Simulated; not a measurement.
# F8Ge4, PBE: a self-consistent calculation at fixed positions

Program: an electronic-structure code (development build), plane waves with its own PAW datasets. The cell is a known structure type with other elements put in, then strained and with its atoms displaced. It was generated, and needn't be a real material.

## Input

Lengths are in Å, energies in eV and positions fractional. Keys for the starting density, mixing and convergence are left out.

```yaml
crystal:
  lattice:
    - [6.2314, -0.017773, 0.011024]
    - [-0.011467, 3.939303, 0.008888]
    - [0.013192, 0.016484, 7.284426]
  atoms:
    - { symbol: F, position: [0.031933, 0.255782, 0.65772] }
    - { symbol: F, position: [0.459362, 0.758356, 0.191391] }
    - { symbol: F, position: [0.537328, 0.261452, 0.8379] }
    - { symbol: F, position: [0.971839, 0.753052, 0.317364] }
    - { symbol: Ge, position: [0.228024, 0.282383, 0.411751] }
    - { symbol: Ge, position: [0.239652, 0.695576, 0.902153] }
    - { symbol: Ge, position: [0.752503, 0.237672, 0.078248] }
    - { symbol: Ge, position: [0.768124, 0.777301, 0.623589] }
    - { symbol: F, position: [0.157028, 0.277706, 0.065774] }
    - { symbol: F, position: [0.335952, 0.760057, 0.551476] }
    - { symbol: F, position: [0.673963, 0.275516, 0.417147] }
    - { symbol: F, position: [0.857054, 0.73937, 0.910604] }
kpoints:
  mp_grid: { grid: [3, 5, 3], shift: [0.5, 0.0, 0.0] }
magnetization:
  spin_polarized: false
scf:
  occupations: { method: fermi_dirac, width: 0.0328 }
  lower_state_search: "off"
hamiltonian:
  pseudopotentials: { kind: paw }
  xc: pbe
basis:
  ecutwfc: 420
```

## Result

- Free energy: -23645.9285 eV per cell, -1970.4940 eV per atom (its zero depends on the PAW datasets)
- Energy extrapolated to zero smearing: -23645.9285 eV per cell
- Valence electrons: 112
- k-points at the start of the run: 23
- Spin: not polarised

Electrons near each atom are the smooth valence density's integral over a sphere (radii in Å: F 0.96, Ge 1.40). The spheres may overlap, only waves up to 11 Å⁻¹ are summed, and the values aren't ionic charges.

| Atom | Electrons |
|---|---|
| F 1 | 6.65 |
| F 2 | 6.59 |
| F 3 | 6.63 |
| F 4 | 6.61 |
| Ge 5 | 12.19 |
| Ge 6 | 12.18 |
| Ge 7 | 12.11 |
| Ge 8 | 12.12 |
| F 9 | 6.65 |
| F 10 | 6.64 |
| F 11 | 6.61 |
| F 12 | 6.67 |

Long-wave Fourier components of the smooth valence density, as its integral over the cell times exp(-iG·r), in electrons:

| h k l | d, Å | Re | Im |
|---|---|---|---|
| 0 0 1 | 7.284 | 0.72 | 1.95 |
| 1 0 0 | 6.231 | 5.47 | -0.41 |
| 1 0 1 | 4.744 | -3.59 | 3.80 |
| 1 0 -1 | 4.727 | 2.06 | 0.76 |
| 0 1 0 | 3.939 | -5.33 | -0.33 |
| 0 0 2 | 3.642 | 14.9 | 3.03 |
| 0 1 1 | 3.472 | -14.4 | -0.99 |
| 0 1 -1 | 3.458 | 9.60 | -0.65 |
| 1 -1 0 | 3.338 | -2.18 | 6.67 |
| 1 1 0 | 3.321 | 0.51 | 7.37 |
| 1 0 2 | 3.149 | 18.5 | -5.40 |
| 1 0 -2 | 3.139 | -15.5 | -3.10 |
| 2 0 0 | 3.116 | -27.0 | -0.76 |
| 1 -1 -1 | 3.037 | -18.1 | -3.97 |

This state isn't known to be the ground state.
